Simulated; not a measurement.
# Na3Ba3Bi3, r2SCAN: a self-consistent calculation at fixed positions

Program: an electronic-structure code (development build), plane waves with its own PAW datasets. The cell is a crystal's, with a point defect. It was generated, and needn't be a real material.

## Input

Lengths are in Å, energies in eV and positions fractional. Keys for the starting density, mixing and convergence are left out.

```yaml
crystal:
  lattice:
    - [4.384982, 7.402875, 0.015292]
    - [-4.251845, 7.326008, 0.09445]
    - [-0.046908, 0.037547, 5.133836]
  atoms:
    - { symbol: Na, position: [0.421206, 0.567104, 0.983456] }
    - { symbol: Ba, position: [0.585639, 0.003152, 0.997465] }
    - { symbol: Ba, position: [0.999268, 0.418207, 0.998156] }
    - { symbol: Bi, position: [0.99946, 0.99435, 0.991146] }
    - { symbol: Na, position: [0.246742, 0.998277, 0.507443] }
    - { symbol: Na, position: [0.999248, 0.75544, 0.511861] }
    - { symbol: Ba, position: [0.756977, 0.237685, 0.505721] }
    - { symbol: Bi, position: [0.665475, 0.666609, 0.525579] }
    - { symbol: Bi, position: [0.334791, 0.324421, 0.507858] }
kpoints:
  mp_grid: { grid: [3, 3, 4], shift: [0.0, 0.5, 0.5] }
magnetization:
  spin_polarized: false
scf:
  occupations: { method: fermi_dirac }
  lower_state_search: "off"
hamiltonian:
  pseudopotentials: { kind: paw }
  xc: r2scan
basis:
  ecutwfc: 500
```

## Result

- Free energy: -59599.7902 eV per cell, -6622.1989 eV per atom (its zero depends on the PAW datasets)
- Energy extrapolated to zero smearing: -59599.7898 eV per cell
- Valence electrons: 102
- k-points at the start of the run: 18
- Spin: not polarised

Electrons near each atom are the smooth valence density's integral over a sphere (radii in Å: Na 1.40, Ba 1.40, Bi 1.40). The spheres may overlap, only waves up to 11 Å⁻¹ are summed, and the values aren't ionic charges.

| Atom | Electrons |
|---|---|
| Na 1 | 8.16 |
| Ba 2 | 7.36 |
| Ba 3 | 7.35 |
| Bi 4 | 13.04 |
| Na 5 | 8.26 |
| Na 6 | 8.27 |
| Ba 7 | 7.44 |
| Bi 8 | 13.00 |
| Bi 9 | 13.00 |

Long-wave Fourier components of the smooth valence density, as the integral over the cell of the density times exp(-iG·r), in electrons:

| h k l | d, Å | Re | Im |
|---|---|---|---|
| 1 0 0 | 7.508 | 2.44 | 0.02 |
| 0 1 0 | 7.390 | 3.30 | -0.13 |
| 1 1 0 | 7.363 | 2.60 | 1.29 |
| 0 0 1 | 5.133 | -13.4 | 5.38 |
| 1 -1 0 | 4.317 | 22.4 | -3.81 |
| 2 1 0 | 4.301 | 17.0 | 1.93 |
| 0 1 1 | 4.263 | 5.17 | -1.82 |
| 1 0 -1 | 4.254 | 8.70 | 2.05 |
| 1 1 1 | 4.241 | 14.7 | 1.47 |
| 1 2 0 | 4.234 | 17.1 | -0.16 |
| 1 0 1 | 4.221 | 7.43 | 0.74 |
| 1 1 -1 | 4.181 | 13.1 | 0.85 |
| 0 1 -1 | 4.170 | 8.27 | -0.29 |
| 2 0 0 | 3.754 | 6.50 | 2.15 |

This state isn't known to be the ground state.
